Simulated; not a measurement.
# Bi2O9SrTa2, r2SCAN: a self-consistent calculation at fixed positions

Program: an electronic-structure code (development build), plane waves with its own PAW datasets. The cell matches entry 1531920 of the Crystallography Open Database, at 1.000 times its volume per atom.

## Input

Lengths are in Å, energies in eV and positions fractional. Keys for the starting density, mixing and convergence are left out.

```yaml
crystal:
  lattice:
    - [-1.9635, 1.9635, 12.571]
    - [1.9635, -1.9635, 12.571]
    - [1.9635, 1.9635, -12.571]
  atoms:
    - { symbol: Bi, position: [0.2007, 0.2007, 0.0] }
    - { symbol: Bi, position: [0.7993, 0.7993, 0.0] }
    - { symbol: O, position: [0.5, 0.5, 0.0] }
    - { symbol: O, position: [0.3479, 0.3479, 0.0] }
    - { symbol: O, position: [0.6521, 0.6521, 0.0] }
    - { symbol: Sr, position: [0.0, 0.0, 0.0] }
    - { symbol: O, position: [0.75, 0.25, 0.5] }
    - { symbol: O, position: [0.25, 0.75, 0.5] }
    - { symbol: O, position: [0.5756, 0.0756, 0.5] }
    - { symbol: O, position: [0.0756, 0.5756, 0.5] }
    - { symbol: O, position: [0.4244, 0.9244, 0.5] }
    - { symbol: O, position: [0.9244, 0.4244, 0.5] }
    - { symbol: Ta, position: [0.414, 0.414, 0.0] }
    - { symbol: Ta, position: [0.586, 0.586, 0.0] }
kpoints:
  mp_grid: { grid: [5, 5, 6], shift: [0.5, 0.5, 0.0] }
magnetization:
  spin_polarized: false
scf:
  occupations: { method: fermi_dirac, width: 0.0126 }
  lower_state_search: "off"
hamiltonian:
  pseudopotentials: { kind: paw }
  xc: r2scan
basis:
  ecutwfc: 500
```

## Result

- Free energy: -53393.5063 eV per cell, -3813.8219 eV per atom (its zero depends on the PAW datasets)
- Energy extrapolated to zero smearing: -53393.5063 eV per cell
- Valence electrons: 120
- k-points at the start of the run: 48
- Spin: not polarised

Electrons near each atom are the smooth valence density's integral over a sphere (radii in Å: Bi 1.40, O 0.95, Sr 1.40, Ta 1.40). The spheres may overlap, only waves up to 11 Å⁻¹ are summed, and the values aren't ionic charges.

| Atom | Electrons |
|---|---|
| Bi 1 | 12.50 |
| Bi 2 | 12.50 |
| O 3 | 5.76 |
| O 4 | 5.94 |
| O 5 | 5.94 |
| Sr 6 | 8.04 |
| O 7 | 5.69 |
| O 8 | 5.69 |
| O 9 | 5.84 |
| O 10 | 5.84 |
| O 11 | 5.84 |
| O 12 | 5.84 |
| Ta 13 | 12.59 |
| Ta 14 | 12.59 |

Long-wave Fourier components of the smooth valence density, as its integral over the cell times exp(-iG·r), in electrons:

| h k l | d, Å | Re | Im |
|---|---|---|---|
| 1 1 -1 | 12.571 | 1.94 | 0.00 |
| 2 2 -2 | 6.285 | 5.04 | 0.00 |
| 3 3 -3 | 4.190 | -21.4 | 0.00 |
| 1 0 -1 | 3.880 | -13.2 | 0.00 |
| 0 1 0 | 3.880 | -13.2 | 0.00 |
| 0 1 -1 | 3.880 | -13.2 | 0.00 |
| 1 0 0 | 3.880 | -13.2 | 0.00 |
| 2 1 -2 | 3.556 | -3.65 | 0.00 |
| 1 2 -2 | 3.556 | -3.65 | 0.00 |
| 1 2 -1 | 3.556 | -3.65 | 0.00 |
| 2 1 -1 | 3.556 | -3.65 | 0.00 |
| 4 4 -4 | 3.143 | -11.9 | 0.00 |
| 2 3 -3 | 3.095 | 27.6 | 0.00 |
| 3 2 -3 | 3.095 | 27.6 | 0.00 |

This state isn't known to be the ground state.
